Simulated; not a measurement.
# Sr6Ag13, a composed functional: a self-consistent calculation at fixed positions

Program: an electronic-structure code (development build), plane waves with its own PAW datasets. The system is an isolated atom, molecule or cluster in a periodic box.

## Input

Lengths are in Å, energies in eV and positions fractional. Keys for the starting density, mixing and convergence are left out.

```yaml
crystal:
  lattice:
    - [15.336873, 0.0, 0.0]
    - [0.0, 15.251054, 0.0]
    - [0.0, 0.0, 14.122366]
  atoms:
    - { symbol: Sr, position: [0.483160417, 0.524188483, 0.695094956] }
    - { symbol: Sr, position: [0.59122228, 0.655387672, 0.482989206] }
    - { symbol: Ag, position: [0.571890362, 0.683719723, 0.681084142] }
    - { symbol: Sr, position: [0.657627447, 0.408152637, 0.532612393] }
    - { symbol: Ag, position: [0.636965232, 0.432967585, 0.726955109] }
    - { symbol: Ag, position: [0.748577173, 0.566234447, 0.514130423] }
    - { symbol: Sr, position: [0.341061922, 0.588328298, 0.472377694] }
    - { symbol: Ag, position: [0.324387947, 0.612478834, 0.661315] }
    - { symbol: Sr, position: [0.40630492, 0.336311957, 0.510053798] }
    - { symbol: Ag, position: [0.393784352, 0.368132233, 0.712917401] }
    - { symbol: Ag, position: [0.433956605, 0.747162398, 0.45907463] }
    - { symbol: Sr, position: [0.518210206, 0.469777841, 0.299764292] }
    - { symbol: Ag, position: [0.499653774, 0.495209181, 0.499509224] }
    - { symbol: Ag, position: [0.560591634, 0.252837602, 0.543671244] }
    - { symbol: Ag, position: [0.61178672, 0.626246475, 0.290439706] }
    - { symbol: Ag, position: [0.670576855, 0.381178824, 0.339599487] }
    - { symbol: Ag, position: [0.251422827, 0.431391971, 0.483531144] }
    - { symbol: Ag, position: [0.361636211, 0.56005272, 0.273044891] }
    - { symbol: Ag, position: [0.42851042, 0.312752129, 0.320929256] }
kpoints:
  mp_grid: { grid: [1, 1, 1], shift: [0.0, 0.0, 0.0] }
magnetization:
  spin_polarized: false
scf:
  occupations: { method: fermi_dirac }
  lower_state_search: "off"
hamiltonian:
  pseudopotentials: { kind: paw }
  xc: { exchange: r2scan, correlation: pbesol }
basis:
  ecutwfc: 500
```

## Result

- Free energy: -120309.5604 eV per cell, -6332.0821 eV per atom (its zero depends on the PAW datasets)
- Energy extrapolated to zero smearing: -120309.4207 eV per cell
- Valence electrons: 307
- k-points at the start of the run: 1
- Spin: not polarised

Electrons near each atom are the smooth valence density's integral over a sphere (radii in Å: Sr 1.40, Ag 1.40). The spheres may overlap, only waves up to 11 Å⁻¹ are summed, and the values aren't ionic charges.

| Atom | Electrons |
|---|---|
| Sr 1 | 8.21 |
| Sr 2 | 8.19 |
| Ag 3 | 18.05 |
| Sr 4 | 8.21 |
| Ag 5 | 18.06 |
| Ag 6 | 18.06 |
| Sr 7 | 8.21 |
| Ag 8 | 18.07 |
| Sr 9 | 8.21 |
| Ag 10 | 18.04 |
| Ag 11 | 18.05 |
| Sr 12 | 8.21 |
| Ag 13 | 18.34 |
| Ag 14 | 18.07 |
| Ag 15 | 18.06 |
| Ag 16 | 18.07 |
| Ag 17 | 18.06 |
| Ag 18 | 18.05 |
| Ag 19 | 18.08 |

Long-wave Fourier components of the smooth valence density, as its integral over the cell times exp(-iG·r), in electrons:

| h k l | d, Å | Re | Im |
|---|---|---|---|
| 1 0 0 | 15.337 | -203 | -0.55 |
| 0 1 0 | 15.251 | -202 | -3.53 |
| 0 0 1 | 14.122 | -185 | 0.02 |
| 1 1 0 | 10.814 | 121 | 3.32 |
| 1 -1 0 | 10.814 | 121 | -3.34 |
| 1 0 1 | 10.389 | 116 | 0.34 |
| 1 0 -1 | 10.389 | 115 | 0.90 |
| 0 1 1 | 10.362 | 112 | 1.95 |
| 0 1 -1 | 10.362 | 118 | 1.52 |
| 1 1 1 | 8.586 | -63.2 | -0.93 |
| 1 1 -1 | 8.586 | -59.7 | -2.13 |
| 1 -1 1 | 8.586 | -60.4 | 1.00 |
| 1 -1 -1 | 8.586 | -57.7 | 2.43 |
| 2 0 0 | 7.668 | 27.0 | -0.15 |

This state isn't known to be the ground state.
